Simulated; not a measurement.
# Al4Cu2Mg2, r2SCAN with spin-orbit coupling: a self-consistent calculation at fixed positions

Program: an electronic-structure code (development build), plane waves with its own PAW datasets. The cell is strained, with displaced atoms. It was generated, and needn't be a real material.

## Input

Lengths are in Å, energies in eV and positions fractional. Keys for the starting density, mixing and convergence are left out.

```yaml
crystal:
  lattice:
    - [3.955573, 0.008407, 0.019865]
    - [1.968079, -4.559437, -0.00342]
    - [-0.035274, -0.020534, -6.833883]
  atoms:
    - { symbol: Al, position: [0.345142, 0.301484, 0.956286] }
    - { symbol: Al, position: [0.628513, 0.725682, 0.434908] }
    - { symbol: Al, position: [0.651178, 0.710693, 0.051466] }
    - { symbol: Al, position: [0.372094, 0.301017, 0.556887] }
    - { symbol: Cu, position: [0.775553, 0.429067, 0.749976], spin: 1, spin_axis: [-0.00516, -0.003, -0.99998] }
    - { symbol: Cu, position: [0.228545, 0.570012, 0.261515], spin: 1, spin_axis: [-0.00516, -0.003, -0.99998] }
    - { symbol: Mg, position: [0.063105, 0.854888, 0.755455] }
    - { symbol: Mg, position: [0.95138, 0.114014, 0.247337] }
kpoints:
  mp_grid: { grid: [5, 4, 3], shift: [0.0, 0.5, 0.0] }
magnetization:
  noncollinear: true
  spin_orbit: true
scf:
  occupations: { method: fermi_dirac, width: 0.0238 }
hamiltonian:
  pseudopotentials: { kind: paw_fr }
  xc: r2scan
basis:
  ecutwfc: 500
```

## Result

- Free energy: -19273.9119 eV per cell, -2409.2390 eV per atom (its zero depends on the PAW datasets)
- Energy extrapolated to zero smearing: -19273.9081 eV per cell
- Valence electrons: 70
- k-points at the start of the run: 60
- Spin: spinor wavefunctions, with every site's spin moment under 0.01 μB

Electrons near each atom are the smooth valence density's integral over a sphere (radii in Å: Al 1.40, Cu 1.40, Mg 1.40). The spheres may overlap, only waves up to 11 Å⁻¹ are summed, and the values aren't ionic charges.

| Atom | Electrons |
|---|---|
| Al 1 | 2.31 |
| Al 2 | 2.33 |
| Al 3 | 2.33 |
| Al 4 | 2.32 |
| Cu 5 | 18.98 |
| Cu 6 | 19.06 |
| Mg 7 | 9.02 |
| Mg 8 | 9.03 |

Long-wave Fourier components of the smooth valence density, as the integral over the cell of the density times exp(-iG·r), in electrons:

| h k l | d, Å | Re | Im |
|---|---|---|---|
| 0 0 1 | 6.833 | -0.71 | -0.17 |
| 0 1 0 | 4.564 | -20.6 | 1.13 |
| 0 1 1 | 3.805 | 5.03 | -1.56 |
| 0 1 -1 | 3.785 | -2.61 | 0.81 |
| 1 0 0 | 3.635 | 16.5 | -0.73 |
| 1 1 0 | 3.624 | 20.6 | 0.76 |
| 0 0 2 | 3.417 | -43.1 | 2.49 |
| 1 0 -1 | 3.225 | 24.4 | 0.81 |
| 1 1 -1 | 3.211 | -21.6 | -0.48 |
| 1 0 1 | 3.194 | -23.7 | 1.22 |
| 1 1 1 | 3.192 | 21.3 | -1.53 |
| 0 1 2 | 2.743 | 14.1 | -2.50 |
| 0 1 -2 | 2.727 | 17.0 | 0.89 |
| 1 0 -2 | 2.504 | -18.4 | -0.01 |

This state isn't known to be the ground state.
